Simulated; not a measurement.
# Ti2Os2, PBE: a self-consistent calculation at fixed positions

Program: an electronic-structure code (development build), plane waves with its own PAW datasets. The cell is strained, with displaced atoms. It was generated, and needn't be a real material.

## Input

Lengths are in Å, energies in eV and positions fractional. Keys for the starting density, mixing and convergence are left out.

```yaml
crystal:
  lattice:
    - [3.001105, 7.1e-05, -3.000825]
    - [3.5e-05, 3.000642, -3.6e-05]
    - [3.000861, 0.0, 3.00058]
  atoms:
    - { symbol: Ti, position: [0.998744, 0.535055, 0.523429] }
    - { symbol: Ti, position: [0.520726, 0.459183, 0.987778] }
    - { symbol: Os, position: [0.030217, 0.948926, 0.002601] }
    - { symbol: Os, position: [0.474785, 0.908444, 0.448503] }
kpoints:
  mp_grid: { grid: [4, 6, 4], shift: [0.0, 0.5, 0.0] }
magnetization:
  spin_polarized: false
scf:
  occupations: { method: fermi_dirac, width: 0.0147 }
  lower_state_search: "off"
hamiltonian:
  pseudopotentials: { kind: paw }
  xc: pbe
basis:
  ecutwfc: 420
```

## Result

- Free energy: -27769.4155 eV per cell, -6942.3539 eV per atom (its zero depends on the PAW datasets)
- Energy extrapolated to zero smearing: -27769.4154 eV per cell
- Valence electrons: 56
- k-points at the start of the run: 48
- Spin: not polarised

Electrons near each atom are the smooth valence density's integral over a sphere (radii in Å: Ti 1.40, Os 1.40). The spheres may overlap, only waves up to 11 Å⁻¹ are summed, and the values aren't ionic charges.

| Atom | Electrons |
|---|---|
| Ti 1 | 11.82 |
| Ti 2 | 11.72 |
| Os 3 | 15.28 |
| Os 4 | 15.32 |

Long-wave Fourier components of the smooth valence density, as its integral over the cell times exp(-iG·r), in electrons:

| h k l | d, Å | Re | Im |
|---|---|---|---|
| 1 0 0 | 4.244 | 0.01 | -2.89 |
| 0 0 1 | 4.244 | 0.69 | -1.95 |
| 1 0 1 | 3.001 | 2.40 | 3.83 |
| 1 0 -1 | 3.001 | 3.54 | -2.74 |
| 0 1 0 | 3.001 | 1.97 | 7.67 |
| 1 1 0 | 2.450 | 1.87 | -1.76 |
| 1 -1 0 | 2.450 | -0.61 | -4.27 |
| 0 1 -1 | 2.450 | -0.07 | -1.00 |
| 0 1 1 | 2.450 | 2.32 | -7.63 |
| 2 0 0 | 2.122 | 20.8 | -1.58 |
| 1 1 1 | 2.122 | 18.2 | 4.79 |
| 1 -1 1 | 2.122 | 20.6 | -4.52 |
| 0 0 2 | 2.122 | 20.2 | 2.53 |
| 1 1 -1 | 2.122 | 21.1 | 3.00 |

This state isn't known to be the ground state.
